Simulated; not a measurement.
# GeCs2F6, a composed functional: a self-consistent calculation at fixed positions

Program: an electronic-structure code (development build), plane waves with its own PAW datasets. The cell is strained, with displaced atoms. It was generated, and needn't be a real material.

## Input

Lengths are in Å, energies in eV and positions fractional. Keys for the starting density, mixing and convergence are left out.

```yaml
crystal:
  lattice:
    - [-0.075249, 4.448399, 4.447476]
    - [4.485383, -0.201616, 4.573844]
    - [4.491768, 4.581152, -0.208002]
  atoms:
    - { symbol: Ge, position: [0.007556, 0.989581, 0.033223] }
    - { symbol: Cs, position: [0.238801, 0.239181, 0.238559] }
    - { symbol: Cs, position: [0.748129, 0.751244, 0.754555] }
    - { symbol: F, position: [0.783837, 0.221616, 0.208025] }
    - { symbol: F, position: [0.188617, 0.788439, 0.239642] }
    - { symbol: F, position: [0.164045, 0.806236, 0.812638] }
    - { symbol: F, position: [0.802891, 0.214088, 0.79407] }
    - { symbol: F, position: [0.180055, 0.194541, 0.812088] }
    - { symbol: F, position: [0.78887, 0.780346, 0.220124] }
kpoints:
  mp_grid: { grid: [4, 4, 4], shift: [0.5, 0.5, 0.5] }
magnetization:
  spin_polarized: false
scf:
  occupations: { method: gaussian, width: 0.0391 }
  lower_state_search: "off"
hamiltonian:
  pseudopotentials: { kind: paw }
  xc: { exchange: r2scan, correlation: pbesol }
basis:
  ecutwfc: 500
```

## Result

- Free energy: -20576.6553 eV per cell, -2286.2950 eV per atom (its zero depends on the PAW datasets)
- Energy extrapolated to zero smearing: -20576.6553 eV per cell
- Valence electrons: 74
- k-points at the start of the run: 32
- Spin: not polarised

Electrons near each atom are the smooth valence density's integral over a sphere (radii in Å: Ge 1.40, Cs 1.40, F 0.96). The spheres may overlap, only waves up to 11 Å⁻¹ are summed, and the values aren't ionic charges.

| Atom | Electrons |
|---|---|
| Ge 1 | 14.35 |
| Cs 2 | 6.69 |
| Cs 3 | 6.68 |
| F 4 | 6.74 |
| F 5 | 6.77 |
| F 6 | 6.76 |
| F 7 | 6.73 |
| F 8 | 6.79 |
| F 9 | 6.72 |

Long-wave Fourier components of the smooth valence density, as its integral over the cell times exp(-iG·r), in electrons:

| h k l | d, Å | Re | Im |
|---|---|---|---|
| 0 0 1 | 5.423 | 22.4 | -3.22 |
| 0 1 0 | 5.413 | 22.2 | 0.66 |
| 1 0 0 | 5.223 | 25.8 | 0.97 |
| 1 1 1 | 5.108 | 20.8 | -2.12 |
| 1 0 1 | 4.606 | 14.6 | -1.39 |
| 1 1 0 | 4.605 | 15.6 | -1.20 |
| 0 1 1 | 4.525 | 15.5 | -2.26 |
| 0 1 -1 | 3.382 | 8.15 | -0.37 |
| 1 0 -1 | 3.258 | 10.2 | -0.63 |
| 1 -1 0 | 3.254 | 9.68 | -3.41 |
| 1 1 2 | 3.202 | 7.21 | -0.79 |
| 1 2 1 | 3.198 | 8.14 | -2.15 |
| 2 1 1 | 3.144 | 9.02 | -0.41 |
| 1 1 -1 | 2.840 | 5.87 | 0.39 |

This state isn't known to be the ground state.
